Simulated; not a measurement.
# Nd2Cr2As2O2, PBE: a self-consistent calculation at fixed positions

Program: an electronic-structure code (development build), plane waves with its own PAW datasets. The cell is strained, with displaced atoms. It was generated, and needn't be a real material.

## Input

Lengths are in Å, energies in eV and positions fractional. Keys for the starting density, mixing and convergence are left out.

```yaml
crystal:
  lattice:
    - [3.868227, 0.002426, 0.004522]
    - [0.002426, 3.843557, 0.004176]
    - [0.010109, 0.009336, 8.535236]
  atoms:
    - { symbol: Nd, position: [0.236012, 0.242498, 0.137967] }
    - { symbol: Nd, position: [0.737572, 0.723171, 0.865815] }
    - { symbol: Cr, position: [0.741077, 0.250971, 0.509183] }
    - { symbol: Cr, position: [0.258576, 0.758651, 0.491] }
    - { symbol: As, position: [0.236893, 0.250039, 0.673677] }
    - { symbol: As, position: [0.760911, 0.730525, 0.339501] }
    - { symbol: O, position: [0.744743, 0.224722, 0.997428] }
    - { symbol: O, position: [0.254619, 0.762102, 0.015029] }
kpoints:
  mp_grid: { grid: [5, 5, 2], shift: [0.0, 0.5, 0.5] }
magnetization:
  spin_polarized: true
scf:
  occupations: { method: fermi_dirac }
hamiltonian:
  pseudopotentials: { kind: paw }
  xc: pbe
basis:
  ecutwfc: 420
```

## Result

- Free energy: -32272.5985 eV per cell, -4034.0748 eV per atom (its zero depends on the PAW datasets)
- Energy extrapolated to zero smearing: -32272.4779 eV per cell
- Valence electrons: 98
- k-points at the start of the run: 25
- Spin: collinear
- Total spin moment of the cell: about 6.0 μB

Electrons near each atom are the smooth valence density's integral over a sphere (radii in Å: Nd 1.40, Cr 1.40, As 1.40, O 0.95). The spheres may overlap, only waves up to 11 Å⁻¹ are summed, and the values aren't ionic charges. The spin moments are the program's own, from other spheres that don't overlap.

| Atom | Electrons | Spin moment, μB |
|---|---|---|
| Nd 1 | 11.81 | 2.75 |
| Nd 2 | 11.75 | 2.84 |
| Cr 3 | 13.70 | 1.83 |
| Cr 4 | 13.71 | -1.89 |
| As 5 | 14.47 | -0.01 |
| As 6 | 14.58 | -0.01 |
| O 7 | 5.77 | -0.07 |
| O 8 | 5.78 | -0.04 |

Long-wave Fourier components of the smooth valence density, as the integral over the cell of the density times exp(-iG·r), in electrons:

| h k l | d, Å | Re | Im |
|---|---|---|---|
| 0 0 1 | 8.535 | -12.5 | -0.05 |
| 0 0 2 | 4.268 | 18.1 | 0.23 |
| 1 0 0 | 3.868 | 0.33 | 0.01 |
| 0 1 0 | 3.844 | -0.74 | -0.17 |
| 1 0 1 | 3.526 | 5.63 | -1.45 |
| 1 0 -1 | 3.520 | -5.54 | 0.18 |
| 0 1 1 | 3.507 | 9.85 | -0.82 |
| 0 1 -1 | 3.502 | -8.37 | -0.45 |
| 1 0 2 | 2.869 | -30.0 | 0.70 |
| 1 0 -2 | 2.863 | 25.8 | 2.79 |
| 0 1 2 | 2.859 | -27.9 | -0.67 |
| 0 1 -2 | 2.853 | 32.0 | 4.06 |
| 0 0 3 | 2.845 | -0.29 | -3.03 |
| 1 1 0 | 2.728 | -4.36 | -3.62 |

This state isn't known to be the ground state. An open f shell has many self-consistent states, and a run often ends in a higher one.
